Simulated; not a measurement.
# H2BaAu2, a composed functional: a self-consistent calculation at fixed positions

Program: an electronic-structure code (development build), plane waves with its own PAW datasets. The cell is a known structure type with other elements put in, then strained and with its atoms displaced. It was generated, and needn't be a real material.

## Input

Lengths are in Å, energies in eV and positions fractional. Keys for the starting density, mixing and convergence are left out.

```yaml
crystal:
  lattice:
    - [2.307621, 3.814869, -0.018566]
    - [-2.1154, 3.70389, -0.059687]
    - [0.044486, -0.048876, 4.851625]
  atoms:
    - { symbol: H, position: [0.315007, 0.350685, 0.146036] }
    - { symbol: H, position: [0.602487, 0.678977, 0.906692] }
    - { symbol: Ba, position: [0.011188, 0.988159, 0.957484] }
    - { symbol: Au, position: [0.293309, 0.367904, 0.495728] }
    - { symbol: Au, position: [0.683824, 0.656069, 0.559131] }
kpoints:
  mp_grid: { grid: [5, 5, 4], shift: [0.5, 0.5, 0.0] }
magnetization:
  spin_polarized: false
scf:
  occupations: { method: fermi_dirac }
  lower_state_search: "off"
hamiltonian:
  pseudopotentials: { kind: paw }
  xc:
    exchange: { pbe: { weight: 1.0, kappa: 0.861, mu: 0.2294 } }
    correlation: lyp
basis:
  ecutwfc: 420
```

## Result

- Free energy: -32291.8290 eV per cell, -6458.3658 eV per atom (its zero depends on the PAW datasets)
- Energy extrapolated to zero smearing: -32291.8008 eV per cell
- Valence electrons: 50
- k-points at the start of the run: 51
- Spin: not polarised

Electrons near each atom are the smooth valence density's integral over a sphere (radii in Å: H 0.66, Ba 1.40, Au 1.40). The spheres may overlap, only waves up to 11 Å⁻¹ are summed, and the values aren't ionic charges.

| Atom | Electrons |
|---|---|
| H 1 | 0.70 |
| H 2 | 0.71 |
| Ba 3 | 7.48 |
| Au 4 | 18.20 |
| Au 5 | 18.21 |

Long-wave Fourier components of the smooth valence density, as its integral over the cell times exp(-iG·r), in electrons:

| h k l | d, Å | Re | Im |
|---|---|---|---|
| 0 0 1 | 4.850 | -22.7 | 6.73 |
| 1 0 0 | 3.896 | -5.43 | -1.29 |
| 1 1 0 | 3.755 | -10.5 | -0.02 |
| 0 1 0 | 3.726 | -13.0 | 1.71 |
| 1 0 1 | 3.046 | 5.43 | 0.22 |
| 1 0 -1 | 3.029 | 15.2 | 1.85 |
| 1 1 -1 | 3.000 | 10.3 | 0.09 |
| 0 1 -1 | 2.994 | 21.3 | 1.09 |
| 1 1 1 | 2.939 | 19.3 | -1.90 |
| 0 1 1 | 2.917 | 11.7 | -1.09 |
| 0 0 2 | 2.425 | 18.1 | -4.81 |
| 2 1 0 | 2.227 | 18.8 | 1.44 |
| 1 -1 0 | 2.209 | 17.9 | 2.46 |
| 1 2 0 | 2.132 | 17.7 | -1.05 |

This state isn't known to be the ground state.
